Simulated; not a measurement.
# Se2Ta2, CAM-B3LYP: a self-consistent calculation at fixed positions

Program: an electronic-structure code (development build), plane waves with its own PAW datasets. The system is an isolated atom, molecule or cluster in a periodic box.

## Input

Lengths are in Å, energies in eV and positions fractional. Keys for the starting density, mixing and convergence are left out.

```yaml
crystal:
  lattice:
    - [11.923938, 0.0, 0.0]
    - [0.0, 10.155355, 0.0]
    - [0.0, 0.0, 11.972819]
  atoms:
    - { symbol: Se, position: [0.631655183, 0.432493098, 0.456693029] }
    - { symbol: Ta, position: [0.540763657, 0.567506902, 0.633159023] }
    - { symbol: Se, position: [0.368344817, 0.442262158, 0.566224824] }
    - { symbol: Ta, position: [0.419648816, 0.493007646, 0.366840977] }
kpoints:
  mp_grid: { grid: [1, 1, 1], shift: [0, 0, 0] }
magnetization:
  spin_polarized: false
scf:
  occupations: { method: fermi_dirac, width: 0.0115 }
hamiltonian:
  pseudopotentials: { kind: paw }
  xc: cam_b3lyp
basis:
  ecutwfc: 420
```

## Result

- Free energy: -30872.4689 eV per cell, -7718.1172 eV per atom (its zero depends on the PAW datasets)
- Valence electrons: 58
- k-points at the start of the run: 1
- Spin: not polarised

Electrons near each atom are the smooth valence density's integral over a sphere (radii in Å: Se 1.40, Ta 1.40). The spheres may overlap, only waves up to 11 Å⁻¹ are summed, and the values aren't ionic charges.

| Atom | Electrons |
|---|---|
| Se 1 | 14.86 |
| Ta 2 | 10.70 |
| Se 3 | 15.06 |
| Ta 4 | 10.70 |

Long-wave Fourier components of the smooth valence density, as its integral over the cell times exp(-iG·r), in electrons:

| h k l | d, Å | Re | Im |
|---|---|---|---|
| 0 0 1 | 11.973 | -45.9 | 2.08 |
| 1 0 0 | 11.924 | -43.6 | -2.74 |
| 0 1 0 | 10.155 | -51.3 | -7.55 |
| 1 0 1 | 8.449 | 35.1 | -0.93 |
| 1 0 -1 | 8.449 | 32.4 | 3.37 |
| 0 1 1 | 7.745 | 37.4 | 6.73 |
| 0 1 -1 | 7.745 | 43.8 | 9.32 |
| 1 1 0 | 7.731 | 37.9 | 6.83 |
| 1 -1 0 | 7.731 | 39.3 | -0.77 |
| 1 1 1 | 6.495 | -27.9 | -8.02 |
| 1 1 -1 | 6.495 | -31.7 | -4.16 |
| 1 -1 1 | 6.495 | -34.2 | 7.68 |
| 1 -1 -1 | 6.495 | -25.8 | -1.74 |
| 0 0 2 | 5.986 | 20.3 | -3.11 |

This state isn't known to be the ground state.
